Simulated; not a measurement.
# Ni12Hf4, PBE: a self-consistent calculation at fixed positions

Program: an electronic-structure code (development build), plane waves with its own PAW datasets. The cell is a known structure type with other elements put in, at an estimated volume. It was generated, and needn't be a real material.

## Input

Lengths are in Å, energies in eV and positions fractional. Keys for the starting density, mixing and convergence are left out.

```yaml
crystal:
  lattice:
    - [5.248189, 0.0, 0.0]
    - [-2.624094, 4.545066, 0.0]
    - [0.0, 0.0, 8.574401]
  atoms:
    - { symbol: Ni, position: [0.5, 0.0, 0.0] }
    - { symbol: Ni, position: [0.5, 0.5, 0.5] }
    - { symbol: Ni, position: [0.0, 0.5, 0.0] }
    - { symbol: Ni, position: [0.5, 0.0, 0.5] }
    - { symbol: Ni, position: [0.5, 0.5, 0.0] }
    - { symbol: Ni, position: [0.0, 0.5, 0.5] }
    - { symbol: Hf, position: [0.3333, 0.6667, 0.25] }
    - { symbol: Hf, position: [0.6666, 0.3333, 0.75] }
    - { symbol: Hf, position: [0.0, 0.0, 0.0] }
    - { symbol: Hf, position: [0.0, 0.0, 0.5] }
    - { symbol: Ni, position: [0.833, 0.666, 0.25] }
    - { symbol: Ni, position: [0.167, 0.833, 0.75] }
    - { symbol: Ni, position: [0.334, 0.167, 0.25] }
    - { symbol: Ni, position: [0.167, 0.334, 0.75] }
    - { symbol: Ni, position: [0.833, 0.167, 0.25] }
    - { symbol: Ni, position: [0.666, 0.833, 0.75] }
kpoints:
  mp_grid: { grid: [4, 4, 2], shift: [0.0, 0.0, 0.0] }
magnetization:
  spin_polarized: false
scf:
  occupations: { method: fermi_dirac }
  lower_state_search: "off"
hamiltonian:
  pseudopotentials: { kind: paw }
  xc: pbe
basis:
  ecutwfc: 420
```

## Result

- Free energy: -132970.1905 eV per cell, -8310.6369 eV per atom (its zero depends on the PAW datasets)
- Energy extrapolated to zero smearing: -132970.1370 eV per cell
- Valence electrons: 320
- k-points at the start of the run: 14
- Spin: not polarised

Electrons near each atom are the smooth valence density's integral over a sphere (radii in Å: Ni 1.38, Hf 1.40). The spheres may overlap, only waves up to 11 Å⁻¹ are summed, and the values aren't ionic charges.

| Atom | Electrons |
|---|---|
| Ni 1 | 17.97 |
| Ni 2 | 17.97 |
| Ni 3 | 17.97 |
| Ni 4 | 17.97 |
| Ni 5 | 17.97 |
| Ni 6 | 17.97 |
| Hf 7 | 24.31 |
| Hf 8 | 24.31 |
| Hf 9 | 24.32 |
| Hf 10 | 24.32 |
| Ni 11 | 17.95 |
| Ni 12 | 17.95 |
| Ni 13 | 17.95 |
| Ni 14 | 17.95 |
| Ni 15 | 17.95 |
| Ni 16 | 17.95 |

Long-wave Fourier components of the smooth valence density, as its integral over the cell times exp(-iG·r), in electrons:

| h k l | d, Å | Re | Im |
|---|---|---|---|
| 0 1 0 | 4.545 | 5.42 | 0.00 |
| 1 -1 0 | 4.545 | 5.41 | -0.01 |
| 1 0 0 | 4.545 | 5.41 | -0.01 |
| 0 1 1 | 4.016 | 8.69 | 0.00 |
| 0 1 -1 | 4.016 | -8.69 | 0.00 |
| 1 -1 1 | 4.016 | 8.69 | 0.01 |
| 1 -1 -1 | 4.016 | -8.69 | -0.01 |
| 1 0 1 | 4.016 | -8.69 | -0.01 |
| 1 0 -1 | 4.016 | 8.69 | 0.01 |
| 0 1 2 | 3.119 | 12.0 | 0.00 |
| 0 1 -2 | 3.119 | 12.0 | 0.00 |
| 1 -1 2 | 3.119 | 12.0 | 0.01 |
| 1 -1 -2 | 3.119 | 12.0 | 0.01 |
| 1 0 2 | 3.119 | 12.0 | 0.01 |

This state isn't known to be the ground state.
